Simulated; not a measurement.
# MoO6PdSr2, PBEsol: a self-consistent calculation at fixed positions

Program: an electronic-structure code (development build), plane waves with its own PAW datasets. The cell is disordered. It was generated, and needn't be a real material.

## Input

Lengths are in Å, energies in eV and positions fractional. Keys for the starting density, mixing and convergence are left out.

```yaml
crystal:
  lattice:
    - [5.14969, -0.536616, 0.537925]
    - [0.128284, 4.705356, 0.43827]
    - [-0.644282, 0.593939, 5.787593]
  atoms:
    - { symbol: Mo, position: [0.638234, 0.124106, 0.224676] }
    - { symbol: O, position: [0.883243, 0.837826, 0.516629] }
    - { symbol: O, position: [0.734081, 0.28623, 0.841777] }
    - { symbol: O, position: [0.392077, 0.337485, 0.828693] }
    - { symbol: O, position: [0.775637, 0.667899, 0.280872] }
    - { symbol: O, position: [0.470065, 0.586692, 0.05575] }
    - { symbol: O, position: [0.593705, 0.242101, 0.581334] }
    - { symbol: Pd, position: [0.484115, 0.775565, 0.636453] }
    - { symbol: Sr, position: [0.15625, 0.363671, 0.404386] }
    - { symbol: Sr, position: [0.069422, 0.90802, 0.944013] }
kpoints:
  mp_grid: { grid: [4, 4, 3], shift: [0.0, 0.5, 0.5] }
magnetization:
  spin_polarized: false
scf:
  occupations: { method: fermi_dirac }
  lower_state_search: "off"
hamiltonian:
  pseudopotentials: { kind: paw }
  xc: pbesol
basis:
  ecutwfc: 420
```

## Result

- Free energy: -22141.0781 eV per cell, -2214.1078 eV per atom (its zero depends on the PAW datasets)
- Energy extrapolated to zero smearing: -22140.9554 eV per cell
- Valence electrons: 88
- k-points at the start of the run: 24
- Spin: not polarised

Electrons near each atom are the smooth valence density's integral over a sphere (radii in Å: Mo 1.40, O 0.95, Pd 1.40, Sr 1.40). The spheres may overlap, only waves up to 11 Å⁻¹ are summed, and the values aren't ionic charges.

| Atom | Electrons |
|---|---|
| Mo 1 | 12.31 |
| O 2 | 5.45 |
| O 3 | 5.45 |
| O 4 | 5.44 |
| O 5 | 5.44 |
| O 6 | 5.41 |
| O 7 | 5.48 |
| Pd 8 | 17.23 |
| Sr 9 | 8.13 |
| Sr 10 | 8.11 |

Long-wave Fourier components of the smooth valence density, as its integral over the cell times exp(-iG·r), in electrons:

| h k l | d, Å | Re | Im |
|---|---|---|---|
| 0 0 1 | 5.747 | -8.23 | 4.23 |
| 1 0 0 | 5.194 | -21.5 | 10.7 |
| 0 1 0 | 4.632 | 3.10 | 2.76 |
| 0 1 1 | 3.994 | -6.35 | -6.01 |
| 1 0 -1 | 3.863 | -4.22 | 6.22 |
| 1 0 1 | 3.845 | 11.0 | -11.2 |
| 1 -1 0 | 3.573 | 1.15 | 5.98 |
| 1 1 0 | 3.352 | 5.50 | 6.44 |
| 0 1 -1 | 3.314 | 3.43 | -5.87 |
| 1 -1 -1 | 3.260 | 3.71 | -9.71 |
| 1 1 1 | 3.080 | 23.6 | 11.9 |
| 0 0 2 | 2.874 | -1.82 | -4.56 |
| 1 -1 1 | 2.850 | 0.84 | -7.70 |
| 1 1 -1 | 2.740 | 4.96 | -7.14 |

This state isn't known to be the ground state.
